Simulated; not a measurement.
# BeNa, a composed functional: a self-consistent calculation at fixed positions

Program: an electronic-structure code (development build), plane waves with its own PAW datasets. The cell is a known structure type with other elements put in, then strained and with its atoms displaced. It was generated, and needn't be a real material.

## Input

Lengths are in Å, energies in eV and positions fractional. Keys for the starting density, mixing and convergence are left out.

```yaml
crystal:
  lattice:
    - [3.167243, -0.009483, -0.014111]
    - [-0.009483, 3.146973, -0.019004]
    - [-0.014111, -0.019004, 3.184913]
  atoms:
    - { symbol: Be, position: [0.963333, 0.949349, 0.078433] }
    - { symbol: Na, position: [0.572976, 0.48981, 0.428251] }
kpoints:
  mp_grid: { grid: [6, 6, 6], shift: [0.5, 0.5, 0.5] }
magnetization:
  spin_polarized: false
scf:
  occupations: { method: methfessel_paxton, width: 0.0561 }
  lower_state_search: "off"
hamiltonian:
  pseudopotentials: { kind: paw }
  xc: { exchange: r2scan, correlation: pbesol }
basis:
  ecutwfc: 500
```

## Result

- Free energy: -1581.5077 eV per cell, -790.7539 eV per atom (its zero depends on the PAW datasets)
- Energy extrapolated to zero smearing: -1581.5077 eV per cell
- Valence electrons: 11
- k-points at the start of the run: 108
- Spin: not polarised

Electrons near each atom are the smooth valence density's integral over a sphere (radii in Å: Be 1.31, Na 1.40). The spheres may overlap, only waves up to 11 Å⁻¹ are summed, and the values aren't ionic charges.

| Atom | Electrons |
|---|---|
| Be 1 | 1.46 |
| Na 2 | 8.61 |

Long-wave Fourier components of the smooth valence density, as its integral over the cell times exp(-iG·r), in electrons:

| h k l | d, Å | Re | Im |
|---|---|---|---|
| 0 0 1 | 3.185 | -5.61 | -3.25 |
| 1 0 0 | 3.167 | -5.53 | 3.14 |
| 0 1 0 | 3.147 | -6.22 | -0.26 |
| 1 0 -1 | 2.256 | 3.61 | -4.48 |
| 0 1 -1 | 2.252 | 5.38 | -2.10 |
| 1 -1 0 | 2.239 | 5.02 | -2.86 |
| 1 0 1 | 2.236 | 5.78 | -0.06 |
| 1 1 0 | 2.225 | 5.34 | -2.15 |
| 0 1 1 | 2.225 | 5.04 | 2.79 |
| 1 1 -1 | 1.837 | -3.38 | 3.71 |
| 1 -1 1 | 1.834 | -5.05 | 0.40 |
| 1 -1 -1 | 1.830 | -2.88 | 4.11 |
| 1 1 1 | 1.812 | -5.00 | -0.28 |
| 0 0 2 | 1.592 | 2.66 | 3.41 |

This state isn't known to be the ground state.
